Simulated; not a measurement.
# SnRb2I6, a composed functional: a self-consistent calculation at fixed positions

Program: an electronic-structure code (development build), plane waves with its own PAW datasets. The cell matches entry 1010052 of the Crystallography Open Database, at 0.998 times its volume per atom.

## Input

Lengths are in Å, energies in eV and positions fractional. Keys for the starting density, mixing and convergence are left out.

```yaml
crystal:
  lattice:
    - [0.0, 5.79674, 5.79674]
    - [5.79674, 0.0, 5.79674]
    - [5.79674, 5.79674, 0.0]
  atoms:
    - { symbol: Sn, position: [0.0, 0.0, 0.0] }
    - { symbol: Rb, position: [0.25, 0.25, 0.25] }
    - { symbol: Rb, position: [0.75, 0.75, 0.75] }
    - { symbol: I, position: [0.755, 0.245, 0.245] }
    - { symbol: I, position: [0.245, 0.755, 0.245] }
    - { symbol: I, position: [0.245, 0.755, 0.755] }
    - { symbol: I, position: [0.755, 0.245, 0.755] }
    - { symbol: I, position: [0.245, 0.245, 0.755] }
    - { symbol: I, position: [0.755, 0.755, 0.245] }
kpoints:
  mp_grid: { grid: [3, 3, 3], shift: [0.0, 0.0, 0.0] }
magnetization:
  spin_polarized: false
scf:
  occupations: { method: gaussian, width: 0.1946 }
  lower_state_search: "off"
hamiltonian:
  pseudopotentials: { kind: paw }
  xc:
    exchange: { pbe: { weight: 1.0, kappa: 1.069, mu: 0.183 } }
    correlation: pbesol
basis:
  ecutwfc: 420
```

## Result

- Free energy: -57479.6335 eV per cell, -6386.6259 eV per atom (its zero depends on the PAW datasets)
- Energy extrapolated to zero smearing: -57479.6259 eV per cell
- Valence electrons: 134
- k-points at the start of the run: 4
- Spin: not polarised

Electrons near each atom are the smooth valence density's integral over a sphere (radii in Å: Sn 1.40, Rb 1.40, I 1.40). The spheres may overlap, only waves up to 11 Å⁻¹ are summed, and the values aren't ionic charges.

| Atom | Electrons |
|---|---|
| Sn 1 | 12.17 |
| Rb 2 | 7.43 |
| Rb 3 | 7.43 |
| I 4 | 15.12 |
| I 5 | 15.12 |
| I 6 | 15.12 |
| I 7 | 15.12 |
| I 8 | 15.12 |
| I 9 | 15.12 |

Long-wave Fourier components of the smooth valence density, as its integral over the cell times exp(-iG·r), in electrons:

| h k l | d, Å | Re | Im |
|---|---|---|---|
| 0 0 1 | 6.694 | 15.0 | 0.00 |
| 0 1 0 | 6.694 | 15.0 | 0.00 |
| 1 0 0 | 6.694 | 15.0 | 0.00 |
| 1 1 1 | 6.694 | 15.0 | 0.00 |
| 0 1 1 | 5.797 | 26.9 | 0.00 |
| 1 0 1 | 5.797 | 26.9 | 0.00 |
| 1 1 0 | 5.797 | 26.9 | 0.00 |
| 0 1 -1 | 4.099 | -4.01 | 0.00 |
| 1 0 -1 | 4.099 | -4.01 | 0.00 |
| 1 1 2 | 4.099 | -4.01 | 0.00 |
| 1 2 1 | 4.099 | -4.01 | 0.00 |
| 1 -1 0 | 4.099 | -4.01 | 0.00 |
| 2 1 1 | 4.099 | -4.01 | 0.00 |
| 0 1 2 | 3.496 | 8.36 | 0.00 |

This state isn't known to be the ground state.
